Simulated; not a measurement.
# H2Sn2Ga2Ca2Ni2Si2Tm, r2SCAN: a self-consistent calculation at fixed positions

Program: an electronic-structure code (development build), plane waves with its own PAW datasets. The cell is a stack of two films. It was generated, and needn't be a real material.

## Input

Lengths are in Å, energies in eV and positions fractional. Keys for the starting density, mixing and convergence are left out.

```yaml
crystal:
  lattice:
    - [4.091666, 0.031044, 0.09521]
    - [1.109839, 3.8374, -0.019861]
    - [0.359214, -0.182771, 16.201777]
  atoms:
    - { symbol: H, position: [0.018942, 0.983045, 0.245081] }
    - { symbol: H, position: [0.046708, 0.991567, 0.578718] }
    - { symbol: Sn, position: [0.704569, 0.591355, 0.085889] }
    - { symbol: Sn, position: [0.745668, 0.605722, 0.403828] }
    - { symbol: Ga, position: [0.014051, 0.973579, 0.139367] }
    - { symbol: Ga, position: [0.016578, 0.95147, 0.451883] }
    - { symbol: Ca, position: [0.365694, 0.238458, 0.255841] }
    - { symbol: Ca, position: [0.334912, 0.274054, 0.59939] }
    - { symbol: Ni, position: [0.992139, 0.891034, 0.798054] }
    - { symbol: Ni, position: [0.424791, 0.436326, 0.789219] }
    - { symbol: Si, position: [0.478054, 0.906093, 0.724096] }
    - { symbol: Si, position: [0.928173, 0.44603, 0.859436] }
    - { symbol: Tm, position: [0.431264, 0.908833, 0.946482] }
kpoints:
  mp_grid: { grid: [5, 5, 2], shift: [0.0, 0.0, 0.0] }
magnetization:
  spin_polarized: false
scf:
  occupations: { method: fermi_dirac }
  lower_state_search: standard
hamiltonian:
  pseudopotentials: { kind: paw }
  xc: r2scan
basis:
  ecutwfc: 500
```

## Result

- Free energy: -49224.2116 eV per cell, -3786.4778 eV per atom (its zero depends on the PAW datasets)
- Energy extrapolated to zero smearing: -49224.0102 eV per cell
- Valence electrons: 143
- k-points at the start of the run: 26
- Spin: not polarised

Electrons near each atom are the smooth valence density's integral over a sphere (radii in Å: H 0.66, Sn 1.40, Ga 1.40, Ca 1.40, Ni 1.38, Si 1.40, Tm 1.40). The spheres may overlap, only waves up to 11 Å⁻¹ are summed, and the values aren't ionic charges.

| Atom | Electrons |
|---|---|
| H 1 | 0.69 |
| H 2 | 0.66 |
| Sn 3 | 12.51 |
| Sn 4 | 12.58 |
| Ga 5 | 12.34 |
| Ga 6 | 12.33 |
| Ca 7 | 8.45 |
| Ca 8 | 8.55 |
| Ni 9 | 18.23 |
| Ni 10 | 18.20 |
| Si 11 | 3.60 |
| Si 12 | 3.75 |
| Tm 13 | 20.93 |

Long-wave Fourier components of the smooth valence density, as its integral over the cell times exp(-iG·r), in electrons:

| h k l | d, Å | Re | Im |
|---|---|---|---|
| 0 0 1 | 16.186 | 20.2 | 15.5 |
| 0 0 2 | 8.093 | -4.55 | 20.5 |
| 0 0 3 | 5.395 | -26.1 | -26.7 |
| 0 0 4 | 4.046 | -0.03 | -2.89 |
| 1 0 0 | 3.918 | -3.68 | -6.68 |
| 1 0 1 | 3.853 | 0.14 | -14.2 |
| 0 1 0 | 3.828 | 17.5 | 16.9 |
| 1 0 -1 | 3.765 | -31.5 | 9.39 |
| 0 1 -1 | 3.745 | 10.7 | 13.9 |
| 0 1 1 | 3.706 | 7.73 | 12.4 |
| 1 0 2 | 3.598 | -3.55 | 4.13 |
| 0 1 -2 | 3.492 | 25.3 | 11.7 |
| 1 0 -2 | 3.459 | -4.06 | 15.0 |
| 0 1 2 | 3.429 | -2.49 | 17.6 |

This state isn't known to be the ground state.
